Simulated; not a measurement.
# Eu, r2SCAN: a self-consistent calculation at fixed positions

Program: an electronic-structure code (development build), plane waves with its own PAW datasets. The cell is a known structure type with other elements put in, then strained and with its atoms displaced. It was generated, and needn't be a real material.

## Input

Lengths are in Å, energies in eV and positions fractional. Keys for the starting density, mixing and convergence are left out.

```yaml
crystal:
  lattice:
    - [-0.016692, 2.571234, 2.702104]
    - [2.652312, -0.002238, 2.68765]
    - [2.64143, 2.545899, 0.008644]
  atoms:
    - { symbol: Eu, position: [0.99314, 0.986093, 0.946283] }
kpoints:
  mp_grid: { grid: [6, 6, 6], shift: [0.0, 0.5, 0.0] }
magnetization:
  spin_polarized: false
scf:
  occupations: { method: fermi_dirac }
  lower_state_search: standard
hamiltonian:
  pseudopotentials: { kind: paw }
  xc: r2scan
basis:
  ecutwfc: 500
```

## Result

- Free energy: -8772.5825 eV per cell, -8772.5825 eV per atom (its zero depends on the PAW datasets)
- Energy extrapolated to zero smearing: -8772.5134 eV per cell
- Valence electrons: 17
- k-points at the start of the run: 108
- Spin: not polarised

Electrons near each atom are the smooth valence density's integral over a sphere (radii in Å: Eu 1.40). The spheres may overlap, only waves up to 11 Å⁻¹ are summed, and the values aren't ionic charges.

| Atom | Electrons |
|---|---|
| Eu 1 | 14.72 |

Long-wave Fourier components of the smooth valence density, as its integral over the cell times exp(-iG·r), in electrons:

| h k l | d, Å | Re | Im |
|---|---|---|---|
| 1 0 0 | 3.063 | 9.72 | 0.42 |
| 0 1 0 | 3.041 | 9.63 | 0.84 |
| 1 1 1 | 3.037 | 8.62 | 4.36 |
| 0 0 1 | 3.023 | 9.08 | 3.19 |
| 1 1 0 | 2.691 | 8.60 | 1.13 |
| 0 1 1 | 2.655 | 7.81 | 3.53 |
| 1 0 1 | 2.559 | 7.68 | 3.07 |
| 1 0 -1 | 1.892 | 5.21 | -1.58 |
| 1 2 1 | 1.888 | 4.61 | 2.86 |
| 2 1 1 | 1.863 | 4.60 | 2.58 |
| 1 -1 0 | 1.853 | 5.21 | -0.23 |
| 0 1 -1 | 1.846 | 5.02 | -1.28 |
| 1 1 2 | 1.833 | 3.54 | 3.69 |
| 2 1 0 | 1.619 | 3.84 | 0.67 |

This state isn't known to be the ground state.
